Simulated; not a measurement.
# H8Ru2Mg4, PBE: a self-consistent calculation at fixed positions

Program: an electronic-structure code (development build), plane waves with its own PAW datasets. The cell is disordered. It was generated, and needn't be a real material.

## Input

Lengths are in Å, energies in eV and positions fractional. Keys for the starting density, mixing and convergence are left out.

```yaml
crystal:
  lattice:
    - [5.743504, -0.848576, -0.499686]
    - [0.235549, 4.637729, 0.624897]
    - [0.006254, 1.517222, 6.192747]
  atoms:
    - { symbol: H, position: [0.013381, 0.164581, 0.896402] }
    - { symbol: H, position: [0.191547, 0.28733, 0.762577] }
    - { symbol: H, position: [0.291183, 0.300468, 0.015459] }
    - { symbol: H, position: [0.726074, 0.618823, 0.492299] }
    - { symbol: Ru, position: [0.071202, 0.924461, 0.290765] }
    - { symbol: Ru, position: [0.366603, 0.464373, 0.292544] }
    - { symbol: H, position: [0.342342, 0.622749, 0.564301] }
    - { symbol: H, position: [0.127231, 0.492612, 0.558579] }
    - { symbol: H, position: [0.277813, 0.900928, 0.039341] }
    - { symbol: H, position: [0.100994, 0.919502, 0.886074] }
    - { symbol: Mg, position: [0.840787, 0.178446, 0.557915] }
    - { symbol: Mg, position: [0.391537, 0.954309, 0.718711] }
    - { symbol: Mg, position: [0.597138, 0.062425, 0.154581] }
    - { symbol: Mg, position: [0.794167, 0.669311, 0.97973] }
kpoints:
  mp_grid: { grid: [3, 4, 3], shift: [0.5, 0.5, 0.0] }
magnetization:
  spin_polarized: false
scf:
  occupations: { method: fermi_dirac }
  lower_state_search: "off"
hamiltonian:
  pseudopotentials: { kind: paw }
  xc: pbe
basis:
  ecutwfc: 420
```

## Result

- Free energy: -19570.6767 eV per cell, -1397.9055 eV per atom (its zero depends on the PAW datasets)
- Energy extrapolated to zero smearing: -19570.5655 eV per cell
- Valence electrons: 80
- k-points at the start of the run: 18
- Spin: not polarised

Electrons near each atom are the smooth valence density's integral over a sphere (radii in Å: H 0.66, Ru 1.40, Mg 1.40). The spheres may overlap, only waves up to 11 Å⁻¹ are summed, and the values aren't ionic charges.

| Atom | Electrons |
|---|---|
| H 1 | 0.55 |
| H 2 | 0.59 |
| H 3 | 0.55 |
| H 4 | 0.52 |
| Ru 5 | 14.80 |
| Ru 6 | 14.81 |
| H 7 | 0.57 |
| H 8 | 0.56 |
| H 9 | 0.60 |
| H 10 | 0.61 |
| Mg 11 | 8.90 |
| Mg 12 | 8.96 |
| Mg 13 | 9.03 |
| Mg 14 | 8.89 |

Long-wave Fourier components of the smooth valence density, as its integral over the cell times exp(-iG·r), in electrons:

| h k l | d, Å | Re | Im |
|---|---|---|---|
| 0 0 1 | 5.915 | -2.82 | -19.0 |
| 1 0 0 | 5.774 | -2.16 | -4.48 |
| 0 1 0 | 4.352 | 13.3 | 1.56 |
| 1 0 -1 | 4.318 | 2.98 | 7.43 |
| 0 1 1 | 4.318 | -0.59 | 12.5 |
| 1 0 1 | 3.967 | -10.9 | 6.52 |
| 1 -1 -1 | 3.695 | 3.74 | 5.72 |
| 1 -1 0 | 3.596 | 4.36 | -1.92 |
| 1 1 0 | 3.366 | 7.55 | 6.16 |
| 1 1 1 | 3.261 | 2.09 | -13.4 |
| 0 1 -1 | 3.027 | -1.23 | 5.72 |
| 0 1 2 | 2.993 | -17.7 | -11.4 |
| 0 0 2 | 2.957 | -11.1 | -2.61 |
| 2 0 0 | 2.887 | -1.67 | 11.4 |

This state isn't known to be the ground state.
